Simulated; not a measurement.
# Se2O4Br2La2, PBE: a self-consistent calculation at fixed positions

Program: an electronic-structure code (development build), plane waves with its own PAW datasets. The cell is a known structure type with other elements put in, at an estimated volume. It was generated, and needn't be a real material.

## Input

Lengths are in Å, energies in eV and positions fractional. Keys for the starting density, mixing and convergence are left out.

```yaml
crystal:
  lattice:
    - [5.610479, 0.0, 0.0]
    - [2.80524, -6.237616, 0.0]
    - [0.0, 0.0, -5.492192]
  atoms:
    - { symbol: Se, position: [0.0796, 0.8408, 0.75] }
    - { symbol: Se, position: [0.9204, 0.1592, 0.25] }
    - { symbol: O, position: [0.247, 0.0, 0.0] }
    - { symbol: O, position: [0.753, 0.0, 0.5] }
    - { symbol: O, position: [0.753, 0.0, 0.0] }
    - { symbol: O, position: [0.247, 0.0, 0.5] }
    - { symbol: Br, position: [0.7456, 0.5088, 0.75] }
    - { symbol: Br, position: [0.2544, 0.4912, 0.25] }
    - { symbol: La, position: [0.3943, 0.2114, 0.75] }
    - { symbol: La, position: [0.6057, 0.7886, 0.25] }
kpoints:
  mp_grid: { grid: [4, 3, 4], shift: [0.0, 0.0, 0.0] }
magnetization:
  spin_polarized: false
scf:
  occupations: { method: fermi_dirac }
  lower_state_search: "off"
hamiltonian:
  pseudopotentials: { kind: paw }
  xc: pbe
basis:
  ecutwfc: 420
```

## Result

- Free energy: -31278.5083 eV per cell, -3127.8508 eV per atom (its zero depends on the PAW datasets)
- Energy extrapolated to zero smearing: -31278.3975 eV per cell
- Valence electrons: 92
- k-points at the start of the run: 21
- Spin: not polarised

Electrons near each atom are the smooth valence density's integral over a sphere (radii in Å: Se 1.40, O 0.95, Br 1.40, La 1.40). The spheres may overlap, only waves up to 11 Å⁻¹ are summed, and the values aren't ionic charges.

| Atom | Electrons |
|---|---|
| Se 1 | 14.74 |
| Se 2 | 14.74 |
| O 3 | 5.61 |
| O 4 | 5.61 |
| O 5 | 5.61 |
| O 6 | 5.61 |
| Br 7 | 6.09 |
| Br 8 | 6.09 |
| La 9 | 8.26 |
| La 10 | 8.26 |

Long-wave Fourier components of the smooth valence density, as its integral over the cell times exp(-iG·r), in electrons:

| h k l | d, Å | Re | Im |
|---|---|---|---|
| 0 1 0 | 6.238 | 30.6 | 0.00 |
| 1 0 0 | 5.117 | 12.4 | 0.00 |
| 1 1 0 | 5.117 | 12.4 | 0.00 |
| 0 1 1 | 4.122 | -9.93 | 0.00 |
| 0 1 -1 | 4.122 | 9.93 | 0.00 |
| 1 0 1 | 3.744 | 10.4 | 0.00 |
| 1 0 -1 | 3.744 | -10.4 | 0.00 |
| 1 1 1 | 3.744 | -10.4 | 0.00 |
| 1 1 -1 | 3.744 | 10.4 | 0.00 |
| 1 2 0 | 3.341 | 6.27 | 0.00 |
| 1 -1 0 | 3.341 | 6.27 | 0.00 |
| 0 2 0 | 3.119 | 7.83 | 0.00 |
| 1 2 1 | 2.854 | -32.7 | 0.00 |
| 1 2 -1 | 2.854 | 32.7 | 0.00 |

This state isn't known to be the ground state.
